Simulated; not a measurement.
# Pb2Se2O6, PBE0: a self-consistent calculation at fixed positions

Program: an electronic-structure code (development build), plane waves with its own PAW datasets. The cell is strained, with displaced atoms. It was generated, and needn't be a real material.

## Input

Lengths are in Å, energies in eV and positions fractional. Keys for the starting density, mixing and convergence are left out.

```yaml
crystal:
  lattice:
    - [4.624463, -0.007094, -0.003028]
    - [-0.008608, 5.607988, -0.010531]
    - [-1.92719, -0.009196, 6.469273]
  atoms:
    - { symbol: Pb, position: [0.639415, 0.244884, 0.301961] }
    - { symbol: Pb, position: [0.358511, 0.75396, 0.695584] }
    - { symbol: Se, position: [0.08499, 0.752611, 0.161513] }
    - { symbol: Se, position: [0.916229, 0.24167, 0.83581] }
    - { symbol: O, position: [0.706611, 0.752303, 0.122895] }
    - { symbol: O, position: [0.297694, 0.247609, 0.870654] }
    - { symbol: O, position: [0.197905, 0.508577, 0.336395] }
    - { symbol: O, position: [0.806374, 0.012854, 0.661056] }
    - { symbol: O, position: [0.812203, 0.488387, 0.660819] }
    - { symbol: O, position: [0.194555, 0.982888, 0.335432] }
kpoints:
  mp_grid: { grid: [3, 2, 2], shift: [0, 0, 0] }
magnetization:
  spin_polarized: false
scf:
  occupations: { method: fermi_dirac }
hamiltonian:
  pseudopotentials: { kind: paw }
  xc: pbe0
basis:
  ecutwfc: 420
```

## Result

The hybrid ran on the mesh above. Its free energy and density were then corrected to a 4×3×3 mesh, by adding the change that a PBE run showed between the two meshes.

- Free energy: -38152.9905 eV per cell, -3815.2991 eV per atom (its zero depends on the PAW datasets)
- Valence electrons: 96
- k-points at the start of the run: 8
- Spin: not polarised

Electrons near each atom are the smooth valence density's integral over a sphere (radii in Å: Pb 1.40, Se 1.40, O 0.95). The spheres may overlap, only waves up to 11 Å⁻¹ are summed, and the values aren't ionic charges.

| Atom | Electrons |
|---|---|
| Pb 1 | 11.67 |
| Pb 2 | 11.67 |
| Se 3 | 16.51 |
| Se 4 | 16.43 |
| O 5 | 5.74 |
| O 6 | 5.72 |
| O 7 | 5.67 |
| O 8 | 5.75 |
| O 9 | 5.67 |
| O 10 | 5.74 |

Long-wave Fourier components of the smooth valence density, as its integral over the cell times exp(-iG·r), in electrons:

| h k l | d, Å | Re | Im |
|---|---|---|---|
| 0 0 1 | 6.468 | 3.25 | 0.11 |
| 0 1 0 | 5.608 | 1.68 | 0.06 |
| 1 0 0 | 4.431 | 13.8 | -0.26 |
| 1 0 -1 | 4.269 | 15.7 | -0.30 |
| 0 1 -1 | 4.245 | -11.5 | -0.13 |
| 0 1 1 | 4.229 | 12.4 | 0.52 |
| 1 -1 0 | 3.484 | -16.6 | 0.21 |
| 1 1 0 | 3.470 | 17.0 | 0.53 |
| 1 -1 -1 | 3.399 | 30.9 | -0.48 |
| 1 1 -1 | 3.395 | -30.1 | 0.28 |
| 1 0 1 | 3.248 | 1.46 | 0.38 |
| 0 0 2 | 3.234 | -31.2 | -0.54 |
| 1 0 -2 | 3.063 | -10.6 | 0.98 |
| 1 -1 1 | 2.816 | -16.9 | 0.03 |

This state isn't known to be the ground state.
